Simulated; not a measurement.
# NaBa2ReO6, r2SCAN: a self-consistent calculation at fixed positions

Program: an electronic-structure code (development build), plane waves with its own PAW datasets. The cell is disordered. It was generated, and needn't be a real material.

## Input

Lengths are in Å, energies in eV and positions fractional. Keys for the starting density, mixing and convergence are left out.

```yaml
crystal:
  lattice:
    - [4.830457, 1.05047, -0.338564]
    - [-1.300289, 6.03864, 0.478444]
    - [0.780191, 0.211393, 5.014541]
  atoms:
    - { symbol: Na, position: [0.515155, 0.674177, 0.74295] }
    - { symbol: Ba, position: [0.59068, 0.321289, 0.358311] }
    - { symbol: Ba, position: [0.993896, 0.723597, 0.062695] }
    - { symbol: Re, position: [0.472771, 0.881685, 0.255765] }
    - { symbol: O, position: [0.94224, 0.013064, 0.410073] }
    - { symbol: O, position: [0.086741, 0.423486, 0.433661] }
    - { symbol: O, position: [0.673957, 0.082664, 0.789727] }
    - { symbol: O, position: [0.20624, 0.970715, 0.592792] }
    - { symbol: O, position: [0.345224, 0.019538, 0.870168] }
    - { symbol: O, position: [0.948958, 0.636481, 0.575113] }
kpoints:
  mp_grid: { grid: [4, 3, 4], shift: [0.0, 0.0, 0.0] }
magnetization:
  spin_polarized: false
scf:
  occupations: { method: fermi_dirac }
  lower_state_search: "off"
hamiltonian:
  pseudopotentials: { kind: paw }
  xc: r2scan
basis:
  ecutwfc: 500
```

## Result

- Free energy: -27693.9459 eV per cell, -2769.3946 eV per atom (its zero depends on the PAW datasets)
- Energy extrapolated to zero smearing: -27693.8487 eV per cell
- Valence electrons: 80
- k-points at the start of the run: 26
- Spin: not polarised

Electrons near each atom are the smooth valence density's integral over a sphere (radii in Å: Na 1.40, Ba 1.40, Re 1.40, O 0.95). The spheres may overlap, only waves up to 11 Å⁻¹ are summed, and the values aren't ionic charges.

| Atom | Electrons |
|---|---|
| Na 1 | 8.51 |
| Ba 2 | 7.48 |
| Ba 3 | 7.60 |
| Re 4 | 13.53 |
| O 5 | 5.48 |
| O 6 | 5.52 |
| O 7 | 5.43 |
| O 8 | 5.53 |
| O 9 | 5.54 |
| O 10 | 5.53 |

Long-wave Fourier components of the smooth valence density, as the integral over the cell of the density times exp(-iG·r), in electrons:

| h k l | d, Å | Re | Im |
|---|---|---|---|
| 0 1 0 | 6.173 | 14.1 | 15.3 |
| 0 0 1 | 5.040 | -12.9 | -2.39 |
| 1 0 0 | 4.934 | -7.32 | -1.44 |
| 0 1 1 | 4.078 | 2.30 | 3.98 |
| 1 -1 0 | 3.875 | -11.9 | -2.95 |
| 1 1 0 | 3.834 | -5.62 | -6.21 |
| 0 1 -1 | 3.751 | 5.30 | 4.78 |
| 1 0 1 | 3.699 | -7.81 | -1.14 |
| 1 0 -1 | 3.374 | -8.09 | 2.03 |
| 1 1 1 | 3.252 | -0.01 | 3.79 |
| 1 -1 1 | 3.100 | -0.14 | 2.91 |
| 0 2 0 | 3.087 | 7.74 | -0.60 |
| 1 -1 -1 | 3.045 | -4.83 | -5.55 |
| 1 1 -1 | 2.884 | -4.13 | -1.29 |

This state isn't known to be the ground state.
